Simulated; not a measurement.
# Hg4Rh2N6, PBE: a self-consistent calculation at fixed positions

Program: an electronic-structure code (development build), plane waves with its own PAW datasets. The cell is a known structure type with other elements put in, at an estimated volume. It was generated, and needn't be a real material.

## Input

Lengths are in Å, energies in eV and positions fractional. Keys for the starting density, mixing and convergence are left out.

```yaml
crystal:
  lattice:
    - [5.536817, 0.0, 0.0]
    - [2.487554, 5.200317, 0.0]
    - [2.413037, 0.969028, 5.900051]
  atoms:
    - { symbol: Hg, position: [0.34312, 0.05436, 0.80488] }
    - { symbol: Hg, position: [0.65688, 0.94564, 0.19512] }
    - { symbol: Hg, position: [0.08398, 0.68416, 0.67076] }
    - { symbol: Hg, position: [0.91602, 0.31584, 0.32924] }
    - { symbol: Rh, position: [0.35986, 0.55818, 0.18368] }
    - { symbol: Rh, position: [0.64014, 0.44182, 0.81632] }
    - { symbol: "N", position: [0.129, 0.8568, 0.2391] }
    - { symbol: "N", position: [0.871, 0.1432, 0.7609] }
    - { symbol: "N", position: [0.309, 0.4133, 0.9924] }
    - { symbol: "N", position: [0.691, 0.5867, 0.0076] }
    - { symbol: "N", position: [0.3997, 0.3369, 0.4122] }
    - { symbol: "N", position: [0.6003, 0.6631, 0.5878] }
kpoints:
  mp_grid: { grid: [4, 4, 3], shift: [0.5, 0.5, 0.5] }
magnetization:
  spin_polarized: false
scf:
  occupations: { method: gaussian, width: 0.1409 }
  lower_state_search: "off"
hamiltonian:
  pseudopotentials: { kind: paw }
  xc: pbe
basis:
  ecutwfc: 420
```

## Result

- Free energy: -70344.4783 eV per cell, -5862.0399 eV per atom (its zero depends on the PAW datasets)
- Energy extrapolated to zero smearing: -70344.4516 eV per cell
- Valence electrons: 144
- k-points at the start of the run: 24
- Spin: not polarised

Electrons near each atom are the smooth valence density's integral over a sphere (radii in Å: Hg 1.40, Rh 1.40, N 1.02). The spheres may overlap, only waves up to 11 Å⁻¹ are summed, and the values aren't ionic charges.

| Atom | Electrons |
|---|---|
| Hg 1 | 18.46 |
| Hg 2 | 18.46 |
| Hg 3 | 18.51 |
| Hg 4 | 18.51 |
| Rh 5 | 18.51 |
| Rh 6 | 18.51 |
| N 7 | 4.93 |
| N 8 | 4.93 |
| N 9 | 5.04 |
| N 10 | 5.04 |
| N 11 | 5.02 |
| N 12 | 5.02 |

Long-wave Fourier components of the smooth valence density, as its integral over the cell times exp(-iG·r), in electrons:

| h k l | d, Å | Re | Im |
|---|---|---|---|
| 0 0 1 | 5.900 | 8.96 | 0.00 |
| 0 1 0 | 5.132 | -14.8 | 0.00 |
| 1 0 0 | 4.787 | -11.3 | 0.00 |
| 1 1 1 | 4.474 | 5.66 | 0.00 |
| 1 0 1 | 4.379 | -10.8 | 0.00 |
| 1 1 0 | 4.378 | 7.51 | 0.00 |
| 0 1 1 | 4.226 | -0.80 | 0.00 |
| 0 1 -1 | 3.594 | 6.12 | 0.00 |
| 1 0 -1 | 3.286 | -29.1 | 0.00 |
| 1 1 2 | 3.083 | 25.6 | 0.00 |
| 1 -1 0 | 3.001 | -8.95 | 0.00 |
| 1 1 -1 | 2.990 | -6.52 | 0.00 |
| 0 0 2 | 2.950 | -43.2 | 0.00 |
| 1 0 2 | 2.910 | -7.25 | 0.00 |

This state isn't known to be the ground state.
